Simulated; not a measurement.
# SnHgK2Se4, PBEsol: a self-consistent calculation at fixed positions

Program: an electronic-structure code (development build), plane waves with its own PAW datasets. The cell is a known structure type with other elements put in, at an estimated volume, with no exact symmetry. It was generated, and needn't be a real material.

## Input

Lengths are in Å, energies in eV and positions fractional. Keys for the starting density, mixing and convergence are left out.

```yaml
crystal:
  lattice:
    - [-4.14739882, 3.99864876, 3.41652776]
    - [4.13911994, -3.97856798, 3.38360382]
    - [3.98801451, 3.81918366, -3.39321487]
  atoms:
    - { symbol: Sn, position: [0.506397, 0.512889, 0.010772] }
    - { symbol: Hg, position: [0.000642, 0.986538, 0.993537] }
    - { symbol: K, position: [0.493495, 0.005877, 0.507948] }
    - { symbol: K, position: [0.006518, 0.509738, 0.505335] }
    - { symbol: Se, position: [0.568681, 0.558555, 0.656347] }
    - { symbol: Se, position: [0.430405, 0.084773, 0.998091] }
    - { symbol: Se, position: [0.902927, 0.905813, 0.344262] }
    - { symbol: Se, position: [0.110338, 0.442925, 0.001828] }
kpoints:
  mp_grid: { grid: [4, 4, 3], shift: [0.5, 0.0, 0.0] }
magnetization:
  spin_polarized: false
scf:
  occupations: { method: cold, width: 0.0954 }
  lower_state_search: "off"
hamiltonian:
  pseudopotentials: { kind: paw }
  xc: pbesol
basis:
  ecutwfc: 420
```

## Result

- Free energy: -44352.1036 eV per cell, -5544.0130 eV per atom (its zero depends on the PAW datasets)
- Energy extrapolated to zero smearing: -44352.1036 eV per cell
- Valence electrons: 116
- k-points at the start of the run: 24
- Spin: not polarised

Electrons near each atom are the smooth valence density's integral over a sphere (radii in Å: Sn 1.40, Hg 1.40, K 1.40, Se 1.40). The spheres may overlap, only waves up to 11 Å⁻¹ are summed, and the values aren't ionic charges.

| Atom | Electrons |
|---|---|
| Sn 1 | 12.45 |
| Hg 2 | 18.66 |
| K 3 | 7.83 |
| K 4 | 7.84 |
| Se 5 | 15.07 |
| Se 6 | 15.02 |
| Se 7 | 15.11 |
| Se 8 | 15.07 |

Long-wave Fourier components of the smooth valence density, as its integral over the cell times exp(-iG·r), in electrons:

| h k l | d, Å | Re | Im |
|---|---|---|---|
| 1 -1 0 | 5.747 | 27.5 | -1.81 |
| 0 0 1 | 5.522 | 26.6 | 0.57 |
| 1 0 -1 | 5.220 | 2.57 | -2.60 |
| 0 1 0 | 5.208 | 3.12 | 3.32 |
| 1 0 0 | 5.144 | 2.47 | -1.20 |
| 0 1 -1 | 5.114 | 2.99 | 1.62 |
| 1 -1 -1 | 4.061 | 8.54 | 1.14 |
| 1 -1 1 | 3.907 | 10.7 | -0.02 |
| 1 1 -1 | 3.400 | -12.3 | 0.24 |
| 2 -1 -1 | 3.232 | 7.86 | 28.7 |
| 1 -2 0 | 3.219 | 4.25 | -35.8 |
| 2 -1 0 | 3.174 | 7.52 | 33.8 |
| 1 -2 1 | 3.157 | 3.89 | -35.9 |
| 0 1 1 | 3.145 | 6.17 | -28.8 |

This state isn't known to be the ground state.
